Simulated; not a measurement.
# Cr2O2Br2, a composed functional +U: a self-consistent calculation at fixed positions

Program: an electronic-structure code (development build), plane waves with its own PAW datasets. The cell is a known structure type with other elements put in, at an estimated volume. It was generated, and needn't be a real material.

## Input

Lengths are in Å, energies in eV and positions fractional. Keys for the starting density, mixing and convergence are left out.

```yaml
crystal:
  lattice:
    - [3.71970008, 0.0, 0.0]
    - [0.0, 3.70942454, 0.0]
    - [0.0, 0.0, 7.88124257]
  atoms:
    - { symbol: Cr, position: [0.0, 0.5, 0.07] }
    - { symbol: Cr, position: [0.5, 0.0, 0.93] }
    - { symbol: O, position: [0.0, 0.0, 0.94] }
    - { symbol: O, position: [0.5, 0.5, 0.06] }
    - { symbol: Br, position: [0.0, 0.0, 0.3] }
    - { symbol: Br, position: [0.5, 0.5, 0.7] }
kpoints:
  mp_grid: { grid: [5, 5, 3], shift: [0.0, 0.5, 0.0] }
magnetization:
  spin_polarized: false
scf:
  occupations: { method: fermi_dirac, width: 0.018 }
  lower_state_search: "off"
hamiltonian:
  pseudopotentials: { kind: paw }
  xc: { exchange: { b88: 0.8, pbe: 0.2 }, correlation: pbe }
  hubbard:
    projectors: all-electron-ortho-atomic
    sites: [{ species: Cr, l: d, u_eff: 4.64 }]
basis:
  ecutwfc: 420
```

## Result

- Free energy: -13479.0670 eV per cell, -2246.5112 eV per atom (its zero depends on the PAW datasets)
- Energy extrapolated to zero smearing: -13479.0624 eV per cell
- Valence electrons: 54
- k-points at the start of the run: 18
- Spin: not polarised

Electrons near each atom are the smooth valence density's integral over a sphere (radii in Å: Cr 1.40, O 0.95, Br 1.40). The spheres may overlap, only waves up to 11 Å⁻¹ are summed, and the values aren't ionic charges.

| Atom | Electrons |
|---|---|
| Cr 1 | 13.93 |
| Cr 2 | 13.93 |
| O 3 | 5.78 |
| O 4 | 5.78 |
| Br 5 | 6.08 |
| Br 6 | 6.08 |

Eigenvalues of the Hubbard occupation matrices (for one spin):

- Cr 1 3d: 0.18 0.23 0.29 0.61 0.98
- Cr 2 3d: 0.18 0.23 0.29 0.61 0.98

Long-wave Fourier components of the smooth valence density, as its integral over the cell times exp(-iG·r), in electrons:

| h k l | d, Å | Re | Im |
|---|---|---|---|
| 0 0 1 | 7.881 | 30.2 | 0.00 |
| 0 0 2 | 3.941 | 14.1 | 0.00 |
| 1 0 1 | 3.364 | 0.00 | -11.5 |
| 1 0 -1 | 3.364 | 0.00 | 11.5 |
| 0 1 1 | 3.356 | 0.00 | 5.29 |
| 0 1 -1 | 3.356 | 0.00 | -5.29 |
| 1 0 2 | 2.705 | 0.00 | -5.13 |
| 1 0 -2 | 2.705 | 0.00 | 5.13 |
| 0 1 2 | 2.701 | 0.00 | 21.5 |
| 0 1 -2 | 2.701 | 0.00 | -21.5 |
| 0 0 3 | 2.627 | 11.0 | 0.00 |
| 1 1 0 | 2.627 | -4.59 | 0.00 |
| 1 -1 0 | 2.627 | -4.59 | 0.00 |
| 1 1 1 | 2.492 | -8.61 | 0.00 |

This state isn't known to be the ground state.
